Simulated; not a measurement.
# F5H4Co3, a composed functional: a self-consistent calculation at fixed positions

Program: an electronic-structure code (development build), plane waves with its own PAW datasets. The cell is a known structure type with other elements put in, at an estimated volume. It was generated, and needn't be a real material.

## Input

Lengths are in Å, energies in eV and positions fractional. Keys for the starting density, mixing and convergence are left out.

```yaml
crystal:
  lattice:
    - [1.57245175, 2.72356537, 0.0]
    - [-1.57245175, 2.72356537, 0.0]
    - [0.0, 0.0, 12.90299639]
  atoms:
    - { symbol: F, position: [0.3333, 0.3334, 0.4134] }
    - { symbol: F, position: [0.6667, 0.6666, 0.5866] }
    - { symbol: H, position: [0.3333, 0.3334, 0.3359] }
    - { symbol: H, position: [0.6667, 0.6666, 0.6641] }
    - { symbol: H, position: [0.3333, 0.3334, 0.7382] }
    - { symbol: H, position: [0.6667, 0.6666, 0.2618] }
    - { symbol: F, position: [0.3333, 0.3334, 0.8158] }
    - { symbol: F, position: [0.6667, 0.6666, 0.1842] }
    - { symbol: Co, position: [0.0, 0.0, 0.5] }
    - { symbol: F, position: [0.0, 0.0, 0.0] }
    - { symbol: Co, position: [0.6667, 0.6666, 0.9033] }
    - { symbol: Co, position: [0.3333, 0.3334, 0.0967] }
kpoints:
  mp_grid: { grid: [7, 7, 2], shift: [0.0, 0.0, 0.5] }
magnetization:
  spin_polarized: false
scf:
  occupations: { method: fermi_dirac, width: 0.0959 }
  lower_state_search: "off"
hamiltonian:
  pseudopotentials: { kind: paw }
  xc: { exchange: { slater: 0.35, b88: 0.65 }, correlation: lyp }
basis:
  ecutwfc: 420
```

## Result

- Free energy: -19355.4567 eV per cell, -1612.9547 eV per atom (its zero depends on the PAW datasets)
- Energy extrapolated to zero smearing: -19355.1809 eV per cell
- Valence electrons: 90
- k-points at the start of the run: 28
- Spin: not polarised

Electrons near each atom are the smooth valence density's integral over a sphere (radii in Å: F 0.96, H 0.66, Co 1.39). The spheres may overlap, only waves up to 11 Å⁻¹ are summed, and the values aren't ionic charges.

| Atom | Electrons |
|---|---|
| F 1 | 6.82 |
| F 2 | 6.82 |
| H 3 | 0.93 |
| H 4 | 0.93 |
| H 5 | 0.93 |
| H 6 | 0.93 |
| F 7 | 6.82 |
| F 8 | 6.82 |
| Co 9 | 16.53 |
| F 10 | 6.69 |
| Co 11 | 16.47 |
| Co 12 | 16.47 |

Long-wave Fourier components of the smooth valence density, as its integral over the cell times exp(-iG·r), in electrons:

| h k l | d, Å | Re | Im |
|---|---|---|---|
| 0 0 1 | 12.903 | 10.2 | 0.00 |
| 0 0 2 | 6.452 | 28.1 | 0.00 |
| 0 0 3 | 4.301 | -24.6 | 0.00 |
| 0 0 4 | 3.226 | -7.89 | 0.00 |
| 0 1 0 | 2.724 | -5.93 | 0.00 |
| 1 0 0 | 2.724 | -5.90 | 0.00 |
| 1 1 0 | 2.724 | -5.90 | 0.00 |
| 0 1 1 | 2.665 | -22.3 | 0.00 |
| 0 1 -1 | 2.665 | -5.90 | 0.00 |
| 1 0 1 | 2.665 | -22.3 | 0.00 |
| 1 0 -1 | 2.665 | -5.89 | 0.00 |
| 1 1 1 | 2.665 | -5.89 | 0.00 |
| 1 1 -1 | 2.665 | -22.3 | 0.00 |
| 0 0 5 | 2.581 | -12.8 | 0.00 |

This state isn't known to be the ground state.
